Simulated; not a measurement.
# Ag2Sb2Lu3, a composed functional: a self-consistent calculation at fixed positions

Program: an electronic-structure code (development build), plane waves with its own PAW datasets. The cell is a crystal's, with a point defect. It was generated, and needn't be a real material.

## Input

Lengths are in Å, energies in eV and positions fractional. Keys for the starting density, mixing and convergence are left out.

```yaml
crystal:
  lattice:
    - [-3.581025, 0.016698, 3.572704]
    - [3.565986, -0.006816, 3.557665]
    - [-0.023514, 7.151059, 0.009881]
  atoms:
    - { symbol: Ag, position: [0.00931, 0.513786, 0.730018] }
    - { symbol: Ag, position: [0.497007, 0.979736, 0.248458] }
    - { symbol: Sb, position: [0.040429, 0.967852, 0.008712] }
    - { symbol: Sb, position: [0.491744, 0.517246, 0.477445] }
    - { symbol: Lu, position: [0.019573, 0.515016, 0.248659] }
    - { symbol: Lu, position: [0.978973, 0.006331, 0.486554] }
    - { symbol: Lu, position: [0.50554, 0.50857, 0.991308] }
kpoints:
  mp_grid: { grid: [2, 2, 2], shift: [0, 0, 0] }
magnetization:
  spin_polarized: false
scf:
  occupations: { method: gaussian, width: 0.0214 }
hamiltonian:
  pseudopotentials: { kind: paw }
  xc:
    exchange: hjs_pbesol
    correlation: pbesol
    exx: { coeff: 0.2, omega: 0.231 }
basis:
  ecutwfc: 420
```

## Result

The hybrid ran on the mesh above. Its free energy and density were then corrected to a 4×4×3 mesh, by adding the change that a PBEsol run showed between the two meshes.

- Free energy: -71844.8448 eV per cell, -10263.5493 eV per atom (its zero depends on the PAW datasets)
- Valence electrons: 143
- k-points at the start of the run: 8
- Spin: not polarised

Electrons near each atom are the smooth valence density's integral over a sphere (radii in Å: Ag 1.40, Sb 1.40, Lu 1.40). The spheres may overlap, only waves up to 11 Å⁻¹ are summed, and the values aren't ionic charges.

| Atom | Electrons |
|---|---|
| Ag 1 | 18.09 |
| Ag 2 | 18.16 |
| Sb 3 | 13.12 |
| Sb 4 | 13.11 |
| Lu 5 | 23.12 |
| Lu 6 | 22.81 |
| Lu 7 | 22.78 |

Long-wave Fourier components of the smooth valence density, as its integral over the cell times exp(-iG·r), in electrons:

| h k l | d, Å | Re | Im |
|---|---|---|---|
| 0 0 1 | 7.151 | -1.66 | -26.5 |
| 1 0 0 | 5.058 | 20.7 | -4.04 |
| 0 1 0 | 5.037 | -21.6 | 9.56 |
| 1 0 1 | 4.143 | -21.7 | 4.43 |
| 0 1 -1 | 4.123 | -18.8 | 14.6 |
| 1 0 -1 | 4.117 | -17.8 | -12.5 |
| 0 1 1 | 4.113 | -13.4 | -9.06 |
| 0 0 2 | 3.575 | 10.2 | 2.83 |
| 1 -1 0 | 3.573 | 9.20 | 2.41 |
| 1 1 0 | 3.565 | 11.1 | 3.02 |
| 1 -1 1 | 3.205 | 3.46 | 7.27 |
| 1 1 1 | 3.194 | 1.75 | 11.6 |
| 1 -1 -1 | 3.188 | -1.62 | -23.6 |
| 1 1 -1 | 3.187 | 1.25 | -18.4 |

This state isn't known to be the ground state.
